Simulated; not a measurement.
# Sn2H12La4O12, PBE: a self-consistent calculation at fixed positions

Program: an electronic-structure code (development build), plane waves with its own PAW datasets. The cell is a slab in vacuum. It was generated, and needn't be a real material.

## Input

Lengths are in Å, energies in eV and positions fractional. Keys for the starting density, mixing and convergence are left out.

```yaml
crystal:
  lattice:
    - [5.676548, 0.0, 0.0]
    - [1.797906, 5.221498, 0.0]
    - [0.0, 0.0, 25.74311643]
  atoms:
    - { symbol: Sn, position: [0.142613, 0.090283, 0.40016406] }
    - { symbol: Sn, position: [0.402485, 0.263322, 0.59971664] }
    - { symbol: H, position: [0.327872, 0.405675, 0.35807878] }
    - { symbol: H, position: [0.591459, 0.600638, 0.55671084] }
    - { symbol: H, position: [0.032317, 0.384138, 0.4726565] }
    - { symbol: H, position: [0.29484, 0.56993, 0.66981465] }
    - { symbol: H, position: [0.555626, 0.93047, 0.44576825] }
    - { symbol: H, position: [0.827552, 0.107129, 0.64447035] }
    - { symbol: H, position: [0.942954, 0.778126, 0.44125494] }
    - { symbol: H, position: [0.217267, 0.938611, 0.63880562] }
    - { symbol: H, position: [0.228342, 0.790829, 0.33018535] }
    - { symbol: H, position: [0.510718, 0.956845, 0.52833483] }
    - { symbol: H, position: [0.706232, 0.255059, 0.35063843] }
    - { symbol: H, position: [0.980273, 0.426473, 0.55159026] }
    - { symbol: La, position: [0.494999, 0.433745, 0.45768421] }
    - { symbol: La, position: [0.771836, 0.596842, 0.65639169] }
    - { symbol: La, position: [0.762671, 0.74753, 0.34259312] }
    - { symbol: La, position: [0.036509, 0.926635, 0.54337947] }
    - { symbol: O, position: [0.382273, 0.229651, 0.3591517] }
    - { symbol: O, position: [0.652159, 0.40395, 0.5581555] }
    - { symbol: O, position: [0.982786, 0.422438, 0.43305185] }
    - { symbol: O, position: [0.248871, 0.591981, 0.63237045] }
    - { symbol: O, position: [0.388184, 0.948157, 0.45713005] }
    - { symbol: O, position: [0.67498, 0.106534, 0.65940185] }
    - { symbol: O, position: [0.890439, 0.943063, 0.44074388] }
    - { symbol: O, position: [0.15536, 0.130432, 0.63900727] }
    - { symbol: O, position: [0.292804, 0.760953, 0.3637058] }
    - { symbol: O, position: [0.559859, 0.933302, 0.56307058] }
    - { symbol: O, position: [0.87407, 0.240052, 0.34044653] }
    - { symbol: O, position: [0.147873, 0.415342, 0.54030235] }
kpoints:
  mp_grid: { grid: [4, 4, 1], shift: [0.0, 0.5, 0.0] }
magnetization:
  spin_polarized: false
scf:
  occupations: { method: fermi_dirac }
  lower_state_search: "off"
hamiltonian:
  pseudopotentials: { kind: paw }
  xc: pbe
efield:
  axis: 3
  dipole_correction: true
basis:
  ecutwfc: 420
```

## Result

- Free energy: -44046.7148 eV per cell, -1468.2238 eV per atom (its zero depends on the PAW datasets)
- Energy extrapolated to zero smearing: -44046.3934 eV per cell
- Valence electrons: 156
- k-points at the start of the run: 8
- Spin: not polarised

Electrons near each atom are the smooth valence density's integral over a sphere (radii in Å: Sn 1.40, H 0.66, La 1.40, O 0.95). The spheres may overlap, only waves up to 11 Å⁻¹ are summed, and the values aren't ionic charges.

| Atom | Electrons |
|---|---|
| Sn 1 | 13.02 |
| Sn 2 | 12.99 |
| H 3 | 1.20 |
| H 4 | 0.93 |
| H 5 | 0.86 |
| H 6 | 0.99 |
| H 7 | 1.07 |
| H 8 | 1.13 |
| H 9 | 1.40 |
| H 10 | 0.98 |
| H 11 | 1.17 |
| H 12 | 1.16 |
| H 13 | 1.08 |
| H 14 | 1.05 |
| La 15 | 8.27 |
| La 16 | 8.19 |
| La 17 | 8.19 |
| La 18 | 8.28 |
| O 19 | 5.92 |
| O 20 | 5.81 |
| O 21 | 5.83 |
| O 22 | 5.89 |
| O 23 | 5.90 |
| O 24 | 5.84 |
| O 25 | 5.96 |
| O 26 | 5.84 |
| O 27 | 5.94 |
| O 28 | 5.93 |
| O 29 | 5.84 |
| O 30 | 5.86 |

Long-wave Fourier components of the smooth valence density, as its integral over the cell times exp(-iG·r), in electrons:

| h k l | d, Å | Re | Im |
|---|---|---|---|
| 0 0 1 | 25.743 | -120 | -0.44 |
| 0 0 2 | 12.872 | 39.3 | 0.20 |
| 0 0 3 | 8.581 | 28.7 | 0.55 |
| 0 0 4 | 6.436 | -47.6 | -1.05 |
| 1 0 0 | 5.367 | -1.30 | -10.5 |
| 1 0 1 | 5.254 | -0.26 | 2.68 |
| 1 0 -1 | 5.254 | 3.08 | 20.0 |
| 0 1 0 | 5.221 | 8.09 | -17.0 |
| 0 0 5 | 5.149 | 25.5 | 0.77 |
| 0 1 1 | 5.117 | -3.00 | 6.91 |
| 0 1 -1 | 5.117 | -10.6 | 21.4 |
| 1 0 2 | 4.954 | 1.13 | 2.79 |
| 1 0 -2 | 4.954 | -3.77 | -23.5 |
| 0 1 2 | 4.838 | -2.24 | 4.24 |

This state isn't known to be the ground state.
